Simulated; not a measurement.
# Cd2H4O4, PBE with spin-orbit coupling: a self-consistent calculation at fixed positions

Program: an electronic-structure code (development build), plane waves with its own PAW datasets. The cell comes from a database entry, at a slightly scaled volume.

## Input

Lengths are in Å, energies in eV and positions fractional. Keys for the starting density, mixing and convergence are left out.

```yaml
crystal:
  lattice:
    - [-0.089963, 0.0, 3.390101]
    - [5.642862, 0.0, 0.0]
    - [2.776449, 5.092424, 1.69505]
  atoms:
    - { symbol: Cd, position: [0.84746, 0.84746, 0.30508] }
    - { symbol: Cd, position: [0.15254, 0.15254, 0.69492] }
    - { symbol: H, position: [0.162532, 0.675914, 0.67609] }
    - { symbol: H, position: [0.838622, 0.352004, 0.32391] }
    - { symbol: H, position: [0.832, 0.5, 0.0] }
    - { symbol: O, position: [0.489, 0.115, 0.0] }
    - { symbol: O, position: [0.2154, 0.5994, 0.5592] }
    - { symbol: O, position: [0.7746, 0.1586, 0.4408] }
    - { symbol: H, position: [0.25, 0.666, 0.0] }
    - { symbol: O, position: [0.942, 0.687, 0.0] }
kpoints:
  mp_grid: { grid: [6, 4, 4], shift: [0.5, 0.0, 0.0] }
magnetization:
  noncollinear: true
  spin_orbit: true
scf:
  occupations: { method: fermi_dirac, width: 0.0571 }
hamiltonian:
  pseudopotentials: { kind: paw_fr }
  xc: pbe
basis:
  ecutwfc: 420
```

## Result

- Free energy: -18845.3361 eV per cell, -1884.5336 eV per atom (its zero depends on the PAW datasets)
- Energy extrapolated to zero smearing: -18845.3360 eV per cell
- Valence electrons: 68
- k-points at the start of the run: 48
- Spin: spinor wavefunctions, with every site's spin moment under 0.01 μB

Electrons near each atom are the smooth valence density's integral over a sphere (radii in Å: Cd 1.40, H 0.66, O 0.95). The spheres may overlap, only waves up to 11 Å⁻¹ are summed, and the values aren't ionic charges.

| Atom | Electrons |
|---|---|
| Cd 1 | 18.76 |
| Cd 2 | 18.76 |
| H 3 | 1.08 |
| H 4 | 1.08 |
| H 5 | 0.74 |
| O 6 | 5.50 |
| O 7 | 5.84 |
| O 8 | 5.84 |
| H 9 | 0.85 |
| O 10 | 5.84 |

Long-wave Fourier components of the smooth valence density, as its integral over the cell times exp(-iG·r), in electrons:

| h k l | d, Å | Re | Im |
|---|---|---|---|
| 0 0 1 | 5.092 | -10.0 | 0.00 |
| 0 1 0 | 4.935 | 18.3 | 0.47 |
| 0 1 1 | 4.935 | 18.3 | 0.47 |
| 1 0 0 | 3.217 | 18.4 | 1.31 |
| 1 0 1 | 3.217 | 18.4 | 1.31 |
| 1 -1 0 | 2.940 | 14.9 | -1.99 |
| 0 1 2 | 2.909 | -20.2 | 4.69 |
| 0 1 -1 | 2.909 | -20.2 | 4.69 |
| 1 1 1 | 2.872 | 12.6 | -0.40 |
| 0 2 1 | 2.820 | 25.0 | 0.97 |
| 1 -1 1 | 2.546 | -5.65 | -11.8 |
| 1 -1 -1 | 2.546 | -5.65 | -11.8 |
| 0 0 2 | 2.546 | -4.36 | 0.00 |
| 1 1 0 | 2.502 | -8.12 | 10.2 |

This state isn't known to be the ground state.
